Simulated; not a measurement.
# Cs2InBiCl6, PBE: a self-consistent calculation at fixed positions

Program: an electronic-structure code (development build), plane waves with its own PAW datasets. The cell is a known structure type with other elements put in, at an estimated volume. It was generated, and needn't be a real material.

## Input

Lengths are in Å, energies in eV and positions fractional. Keys for the starting density, mixing and convergence are left out.

```yaml
crystal:
  lattice:
    - [0.0, 5.274741, 5.274741]
    - [5.274741, 0.0, 5.274741]
    - [5.274741, 5.274741, 0.0]
  atoms:
    - { symbol: Cs, position: [0.25, 0.25, 0.25] }
    - { symbol: Cs, position: [0.75, 0.75, 0.75] }
    - { symbol: In, position: [0.0, 0.0, 0.0] }
    - { symbol: Bi, position: [0.5, 0.5, 0.5] }
    - { symbol: Cl, position: [0.76021, 0.23979, 0.23979] }
    - { symbol: Cl, position: [0.23979, 0.76021, 0.23979] }
    - { symbol: Cl, position: [0.23979, 0.76021, 0.76021] }
    - { symbol: Cl, position: [0.76021, 0.23979, 0.76021] }
    - { symbol: Cl, position: [0.23979, 0.23979, 0.76021] }
    - { symbol: Cl, position: [0.76021, 0.76021, 0.23979] }
kpoints:
  mp_grid: { grid: [3, 3, 3], shift: [0.0, 0.0, 0.0] }
magnetization:
  spin_polarized: false
scf:
  occupations: { method: gaussian, width: 0.0434 }
  lower_state_search: "off"
hamiltonian:
  pseudopotentials: { kind: paw }
  xc: pbe
basis:
  ecutwfc: 420
```

## Result

- Free energy: -35825.2967 eV per cell, -3582.5297 eV per atom (its zero depends on the PAW datasets)
- Energy extrapolated to zero smearing: -35825.2942 eV per cell
- Valence electrons: 88
- k-points at the start of the run: 4
- Spin: not polarised

Electrons near each atom are the smooth valence density's integral over a sphere (radii in Å: Cs 1.40, In 1.40, Bi 1.40, Cl 1.28). The spheres may overlap, only waves up to 11 Å⁻¹ are summed, and the values aren't ionic charges.

| Atom | Electrons |
|---|---|
| Cs 1 | 6.68 |
| Cs 2 | 6.68 |
| In 3 | 11.61 |
| Bi 4 | 12.71 |
| Cl 5 | 6.26 |
| Cl 6 | 6.26 |
| Cl 7 | 6.26 |
| Cl 8 | 6.26 |
| Cl 9 | 6.26 |
| Cl 10 | 6.26 |

Long-wave Fourier components of the smooth valence density, as its integral over the cell times exp(-iG·r), in electrons:

| h k l | d, Å | Re | Im |
|---|---|---|---|
| 0 1 0 | 6.091 | 0.95 | 0.00 |
| 1 0 0 | 6.091 | 0.95 | 0.00 |
| 1 1 1 | 6.091 | 0.95 | 0.00 |
| 0 0 1 | 6.091 | 0.95 | 0.00 |
| 0 1 1 | 5.275 | 21.6 | 0.00 |
| 1 0 1 | 5.275 | 21.6 | 0.00 |
| 1 1 0 | 5.275 | 21.6 | 0.00 |
| 0 1 -1 | 3.730 | 18.0 | 0.00 |
| 1 0 -1 | 3.730 | 18.0 | 0.00 |
| 1 1 2 | 3.730 | 18.0 | 0.00 |
| 1 2 1 | 3.730 | 18.0 | 0.00 |
| 1 -1 0 | 3.730 | 18.0 | 0.00 |
| 2 1 1 | 3.730 | 18.0 | 0.00 |
| 0 2 1 | 3.181 | -0.91 | 0.00 |

This state isn't known to be the ground state.
